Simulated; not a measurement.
# O6CoReSr2, r2SCAN: a self-consistent calculation at fixed positions

Program: an electronic-structure code (development build), plane waves with its own PAW datasets. The cell is strained, with displaced atoms. It was generated, and needn't be a real material.

## Input

Lengths are in Å, energies in eV and positions fractional. Keys for the starting density, mixing and convergence are left out.

```yaml
crystal:
  lattice:
    - [0.004942, 5.395572, -0.002678]
    - [5.391493, 0.004942, 0.004098]
    - [2.695289, 2.702171, -3.847793]
  atoms:
    - { symbol: O, position: [0.230898, 0.290971, 0.996994] }
    - { symbol: O, position: [0.287666, 0.769248, 0.996506] }
    - { symbol: O, position: [0.774836, 0.70968, 0.000486] }
    - { symbol: O, position: [0.705316, 0.227541, 0.000932] }
    - { symbol: Co, position: [0.002406, 0.995802, 0.005787] }
    - { symbol: Re, position: [0.487117, 0.48617, 0.007446] }
    - { symbol: Sr, position: [0.74792, 0.250404, 0.491884] }
    - { symbol: Sr, position: [0.240701, 0.75508, 0.502371] }
    - { symbol: O, position: [0.246325, 0.25648, 0.494321] }
    - { symbol: O, position: [0.743317, 0.743579, 0.512977] }
kpoints:
  mp_grid: { grid: [4, 4, 5], shift: [0.5, 0.0, 0.0] }
magnetization:
  spin_polarized: false
scf:
  occupations: { method: fermi_dirac, width: 0.1191 }
  lower_state_search: "off"
hamiltonian:
  pseudopotentials: { kind: paw }
  xc: r2scan
basis:
  ecutwfc: 500
```

## Result

- Free energy: -26540.1961 eV per cell, -2654.0196 eV per atom (its zero depends on the PAW datasets)
- Energy extrapolated to zero smearing: -26540.0354 eV per cell
- Valence electrons: 88
- k-points at the start of the run: 40
- Spin: not polarised

Electrons near each atom are the smooth valence density's integral over a sphere (radii in Å: O 0.95, Co 1.39, Re 1.40, Sr 1.40). The spheres may overlap, only waves up to 11 Å⁻¹ are summed, and the values aren't ionic charges.

| Atom | Electrons |
|---|---|
| O 1 | 5.91 |
| O 2 | 5.85 |
| O 3 | 5.81 |
| O 4 | 5.87 |
| Co 5 | 17.30 |
| Re 6 | 15.43 |
| Sr 7 | 8.12 |
| Sr 8 | 8.12 |
| O 9 | 5.83 |
| O 10 | 5.82 |

Long-wave Fourier components of the smooth valence density, as its integral over the cell times exp(-iG·r), in electrons:

| h k l | d, Å | Re | Im |
|---|---|---|---|
| 1 0 1 | 4.420 | 2.25 | -1.17 |
| 0 1 0 | 4.419 | 2.15 | -0.46 |
| 1 0 0 | 4.416 | 2.63 | -1.11 |
| 0 1 1 | 4.413 | 1.50 | -0.51 |
| 0 0 1 | 3.849 | 22.0 | -0.79 |
| 1 1 1 | 3.817 | 21.2 | 1.00 |
| 1 -1 0 | 3.810 | 21.3 | -1.22 |
| 1 1 0 | 2.711 | 18.1 | 1.64 |
| 1 -1 1 | 2.710 | 18.1 | -1.06 |
| 1 1 2 | 2.710 | 18.2 | 0.78 |
| 1 -1 -1 | 2.705 | 18.2 | -0.18 |
| 2 0 1 | 2.698 | 20.0 | 0.96 |
| 0 2 1 | 2.696 | 19.9 | 0.51 |
| 0 1 -1 | 2.318 | 4.94 | -0.10 |

This state isn't known to be the ground state.
